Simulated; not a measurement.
# F6FeNb, PBE +U: a self-consistent calculation at fixed positions

Program: an electronic-structure code (development build), plane waves with its own PAW datasets. The cell matches entry 1000243 of the Crystallography Open Database, at 1.033 times its volume per atom.

## Input

Lengths are in Å, energies in eV and positions fractional. Keys for the starting density, mixing and convergence are left out.

```yaml
crystal:
  lattice:
    - [2.73973224, 1.58178707, 4.74204529]
    - [-2.73973224, 1.58178707, 4.74204529]
    - [0.0, -3.16357414, 4.74204529]
  atoms:
    - { symbol: F, position: [0.3454, 0.1687, 0.7457] }
    - { symbol: F, position: [0.7457, 0.3454, 0.1687] }
    - { symbol: F, position: [0.1687, 0.7457, 0.3454] }
    - { symbol: F, position: [0.6546, 0.8313, 0.2543] }
    - { symbol: F, position: [0.2543, 0.6546, 0.8313] }
    - { symbol: F, position: [0.8313, 0.2543, 0.6546] }
    - { symbol: Fe, position: [0.0, 0.0, 0.0] }
    - { symbol: Nb, position: [0.5, 0.5, 0.5] }
kpoints:
  mp_grid: { grid: [4, 4, 4], shift: [0.5, 0.5, 0.5] }
magnetization:
  spin_polarized: true
scf:
  occupations: { method: fermi_dirac }
hamiltonian:
  pseudopotentials: { kind: paw }
  xc: pbe
  hubbard:
    projectors: all-electron-ortho-atomic
    sites:
      - { species: Fe, l: d, u_eff: 2.85 }
      - { species: Nb, l: d, u_eff: 2.48 }
basis:
  ecutwfc: 420
```

## Result

- Free energy: -13884.5208 eV per cell, -1735.5651 eV per atom (its zero depends on the PAW datasets)
- Energy extrapolated to zero smearing: -13884.5203 eV per cell
- Valence electrons: 71
- k-points at the start of the run: 32 (the crystal's symmetry wasn't imposed)
- Spin: collinear
- Total spin moment of the cell: about 3.0 μB

Electrons near each atom are the smooth valence density's integral over a sphere (radii in Å: F 0.96, Fe 1.40, Nb 1.40). The spheres may overlap, only waves up to 11 Å⁻¹ are summed, and the values aren't ionic charges. The spin moments are the program's own, from other spheres that don't overlap.

| Atom | Electrons | Spin moment, μB |
|---|---|---|
| F 1 | 6.75 | 0.02 |
| F 2 | 6.75 | 0.01 |
| F 3 | 6.76 | 0.01 |
| F 4 | 6.75 | 0.02 |
| F 5 | 6.75 | 0.01 |
| F 6 | 6.76 | 0.01 |
| Fe 7 | 15.18 | 3.47 |
| Nb 8 | 11.77 | -0.48 |

Long-wave Fourier components of the smooth valence density, as its integral over the cell times exp(-iG·r), in electrons:

| h k l | d, Å | Re | Im |
|---|---|---|---|
| 1 1 1 | 4.742 | 1.73 | 0.00 |
| 0 0 1 | 4.502 | 2.90 | 0.00 |
| 0 1 0 | 4.502 | 2.84 | 0.00 |
| 1 0 0 | 4.502 | 2.92 | 0.00 |
| 1 1 0 | 3.947 | 29.5 | 0.00 |
| 1 0 1 | 3.947 | 29.5 | 0.00 |
| 0 1 1 | 3.947 | 29.6 | 0.00 |
| 1 1 2 | 2.846 | 9.86 | 0.00 |
| 2 1 1 | 2.846 | 9.87 | 0.00 |
| 1 2 1 | 2.846 | 9.96 | 0.00 |
| 1 0 -1 | 2.740 | 3.56 | 0.00 |
| 0 1 -1 | 2.740 | 3.64 | 0.00 |
| 1 -1 0 | 2.740 | 3.68 | 0.00 |
| 2 2 1 | 2.440 | 4.86 | 0.00 |

This state isn't known to be the ground state.
